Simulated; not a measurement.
# H3YNi, a composed functional +U: a self-consistent calculation at fixed positions

Program: an electronic-structure code (development build), plane waves with its own PAW datasets. The cell is a known structure type with other elements put in, at an estimated volume. It was generated, and needn't be a real material.

## Input

Lengths are in Å, energies in eV and positions fractional. Keys for the starting density, mixing and convergence are left out.

```yaml
crystal:
  lattice:
    - [3.526999, 0.0, 0.0]
    - [0.0, 3.526999, 0.0]
    - [0.0, 0.0, 3.526999]
  atoms:
    - { symbol: H, position: [0.5, 0.0, 0.0] }
    - { symbol: H, position: [0.0, 0.5, 0.0] }
    - { symbol: H, position: [0.0, 0.0, 0.5] }
    - { symbol: "Y", position: [0.5, 0.5, 0.5] }
    - { symbol: Ni, position: [0.0, 0.0, 0.0] }
kpoints:
  mp_grid: { grid: [5, 5, 5], shift: [0.5, 0.5, 0.5] }
magnetization:
  spin_polarized: false
scf:
  occupations: { method: fermi_dirac }
  lower_state_search: "off"
hamiltonian:
  pseudopotentials: { kind: paw }
  xc: { exchange: { slater: 0.41, b88: 0.59 }, correlation: pbesol }
  hubbard:
    projectors: all-electron-ortho-atomic
    sites: [{ species: Ni, l: d, u_eff: 2.95 }]
basis:
  ecutwfc: 420
```

## Result

- Free energy: -9662.3186 eV per cell, -1932.4637 eV per atom (its zero depends on the PAW datasets)
- Energy extrapolated to zero smearing: -9662.2961 eV per cell
- Valence electrons: 32
- k-points at the start of the run: 10
- Spin: not polarised

Electrons near each atom are the smooth valence density's integral over a sphere (radii in Å: H 0.66, Y 1.40, Ni 1.38). The spheres may overlap, only waves up to 11 Å⁻¹ are summed, and the values aren't ionic charges.

| Atom | Electrons |
|---|---|
| H 1 | 0.66 |
| H 2 | 0.66 |
| H 3 | 0.66 |
| Y 4 | 9.01 |
| Ni 5 | 18.16 |

Eigenvalues of the Hubbard occupation matrices (for one spin):

- Ni 5 3d: 0.91 0.91 0.91 0.91 0.91

Long-wave Fourier components of the smooth valence density, as its integral over the cell times exp(-iG·r), in electrons:

| h k l | d, Å | Re | Im |
|---|---|---|---|
| 0 0 1 | 3.527 | 9.19 | 0.00 |
| 0 1 0 | 3.527 | 9.19 | 0.00 |
| 1 0 0 | 3.527 | 9.19 | 0.00 |
| 0 1 1 | 2.494 | 15.9 | 0.00 |
| 0 1 -1 | 2.494 | 15.9 | 0.00 |
| 1 0 1 | 2.494 | 15.9 | 0.00 |
| 1 0 -1 | 2.494 | 15.9 | 0.00 |
| 1 1 0 | 2.494 | 15.9 | 0.00 |
| 1 -1 0 | 2.494 | 15.9 | 0.00 |
| 1 1 1 | 2.036 | 6.42 | 0.00 |
| 1 1 -1 | 2.036 | 6.42 | 0.00 |
| 1 -1 1 | 2.036 | 6.42 | 0.00 |
| 1 -1 -1 | 2.036 | 6.42 | 0.00 |
| 0 0 2 | 1.764 | 12.5 | 0.00 |

This state isn't known to be the ground state.
